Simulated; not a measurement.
# Y2CuO2Cl2, PBE: a self-consistent calculation at fixed positions

Program: an electronic-structure code (development build), plane waves with its own PAW datasets. The cell is a known structure type with other elements put in, then strained and with its atoms displaced. It was generated, and needn't be a real material.

## Input

Lengths are in Å, energies in eV and positions fractional. Keys for the starting density, mixing and convergence are left out.

```yaml
crystal:
  lattice:
    - [-0.041082, 4.001616, -0.062403]
    - [3.935649, -0.041082, 0.056484]
    - [1.836319, 2.102859, -7.541097]
  atoms:
    - { symbol: "Y", position: [0.391384, 0.387106, 0.210618] }
    - { symbol: "Y", position: [0.614906, 0.612053, 0.788446] }
    - { symbol: Cu, position: [0.005193, 0.005809, 0.997678] }
    - { symbol: O, position: [0.508806, 0.993637, 0.998349] }
    - { symbol: O, position: [0.984644, 0.5041, 0.992746] }
    - { symbol: Cl, position: [0.174751, 0.172498, 0.635294] }
    - { symbol: Cl, position: [0.80698, 0.82091, 0.368266] }
kpoints:
  mp_grid: { grid: [5, 5, 3], shift: [0.5, 0.5, 0.5] }
magnetization:
  spin_polarized: false
scf:
  occupations: { method: fermi_dirac }
  lower_state_search: "off"
hamiltonian:
  pseudopotentials: { kind: paw }
  xc: pbe
basis:
  ecutwfc: 420
```

## Result

- Free energy: -17624.0516 eV per cell, -2517.7217 eV per atom (its zero depends on the PAW datasets)
- Energy extrapolated to zero smearing: -17624.0066 eV per cell
- Valence electrons: 67
- k-points at the start of the run: 38
- Spin: not polarised

Electrons near each atom are the smooth valence density's integral over a sphere (radii in Å: Y 1.40, Cu 1.40, O 0.95, Cl 1.28). The spheres may overlap, only waves up to 11 Å⁻¹ are summed, and the values aren't ionic charges.

| Atom | Electrons |
|---|---|
| Y 1 | 8.81 |
| Y 2 | 8.82 |
| Cu 3 | 19.15 |
| O 4 | 5.67 |
| O 5 | 5.67 |
| Cl 6 | 6.24 |
| Cl 7 | 6.23 |

Long-wave Fourier components of the smooth valence density, as its integral over the cell times exp(-iG·r), in electrons:

| h k l | d, Å | Re | Im |
|---|---|---|---|
| 0 0 1 | 7.533 | 25.9 | 0.69 |
| 1 0 1 | 3.896 | 8.88 | 1.03 |
| 1 0 0 | 3.836 | 9.51 | 0.68 |
| 0 1 0 | 3.833 | 10.0 | -0.19 |
| 0 1 1 | 3.780 | 8.50 | -0.22 |
| 0 0 2 | 3.767 | 13.6 | 0.98 |
| 1 0 2 | 3.178 | 11.7 | 0.64 |
| 0 1 -1 | 3.141 | 12.5 | -0.52 |
| 1 0 -1 | 3.082 | 12.5 | -0.76 |
| 0 1 2 | 3.055 | 11.8 | -0.09 |
| 1 -1 0 | 2.833 | 21.9 | -0.06 |
| 1 1 1 | 2.777 | 21.4 | -0.98 |
| 1 -1 1 | 2.690 | 4.07 | -0.22 |
| 1 -1 -1 | 2.615 | 3.81 | -0.28 |

This state isn't known to be the ground state.
